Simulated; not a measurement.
# P2ZrH2O6, a composed functional: a self-consistent calculation at fixed positions

Program: an electronic-structure code (development build), plane waves with its own PAW datasets. The cell is strained, with displaced atoms. It was generated, and needn't be a real material.

## Input

Lengths are in Å, energies in eV and positions fractional. Keys for the starting density, mixing and convergence are left out.

```yaml
crystal:
  lattice:
    - [5.391147, -0.007193, 0.004886]
    - [-2.701803, 4.671432, -0.009135]
    - [0.005031, -0.007957, 5.542804]
  atoms:
    - { symbol: P, position: [0.306539, 0.656416, 0.290756] }
    - { symbol: P, position: [0.689155, 0.360796, 0.680083] }
    - { symbol: Zr, position: [0.025015, 0.02779, 0.997135] }
    - { symbol: H, position: [0.333191, 0.658022, 0.543911] }
    - { symbol: H, position: [0.633775, 0.339144, 0.45631] }
    - { symbol: O, position: [0.173284, 0.823275, 0.222054] }
    - { symbol: O, position: [0.171482, 0.339646, 0.239885] }
    - { symbol: O, position: [0.624649, 0.829776, 0.222332] }
    - { symbol: O, position: [0.799364, 0.150612, 0.758991] }
    - { symbol: O, position: [0.806759, 0.620059, 0.792301] }
    - { symbol: O, position: [0.378353, 0.197893, 0.811493] }
kpoints:
  mp_grid: { grid: [4, 4, 3], shift: [0.5, 0.5, 0.5] }
magnetization:
  spin_polarized: false
scf:
  occupations: { method: gaussian, width: 0.036 }
  lower_state_search: "off"
hamiltonian:
  pseudopotentials: { kind: paw }
  xc:
    exchange: { pbe: { weight: 1.0, kappa: 0.857, mu: 0.2421 } }
    correlation: lda
basis:
  ecutwfc: 420
```

## Result

- Free energy: -9298.1743 eV per cell, -845.2886 eV per atom (its zero depends on the PAW datasets)
- Energy extrapolated to zero smearing: -9298.1743 eV per cell
- Valence electrons: 60
- k-points at the start of the run: 24
- Spin: not polarised

Electrons near each atom are the smooth valence density's integral over a sphere (radii in Å: P 1.39, Zr 1.40, H 0.66, O 0.95). The spheres may overlap, only waves up to 11 Å⁻¹ are summed, and the values aren't ionic charges.

| Atom | Electrons |
|---|---|
| P 1 | 9.28 |
| P 2 | 9.19 |
| Zr 3 | 10.30 |
| H 4 | 0.81 |
| H 5 | 0.90 |
| O 6 | 6.05 |
| O 7 | 6.02 |
| O 8 | 5.93 |
| O 9 | 5.90 |
| O 10 | 6.14 |
| O 11 | 5.93 |

Long-wave Fourier components of the smooth valence density, as its integral over the cell times exp(-iG·r), in electrons:

| h k l | d, Å | Re | Im |
|---|---|---|---|
| 0 0 1 | 5.543 | 11.2 | -0.47 |
| 1 -1 0 | 4.674 | 6.79 | -0.04 |
| 0 1 0 | 4.668 | 6.97 | -2.00 |
| 1 0 0 | 4.663 | 5.90 | -0.66 |
| 1 -1 1 | 3.579 | 21.9 | -1.52 |
| 0 1 -1 | 3.575 | -3.62 | 0.12 |
| 1 0 1 | 3.569 | -7.33 | -2.60 |
| 1 0 -1 | 3.568 | 21.8 | -0.45 |
| 1 -1 -1 | 3.568 | -3.52 | -2.16 |
| 0 1 1 | 3.565 | 21.4 | -1.85 |
| 0 0 2 | 2.771 | -18.8 | 2.03 |
| 1 -2 0 | 2.698 | 0.47 | 5.06 |
| 2 -1 0 | 2.696 | 1.35 | -1.48 |
| 1 1 0 | 2.692 | 0.86 | -1.18 |

This state isn't known to be the ground state.
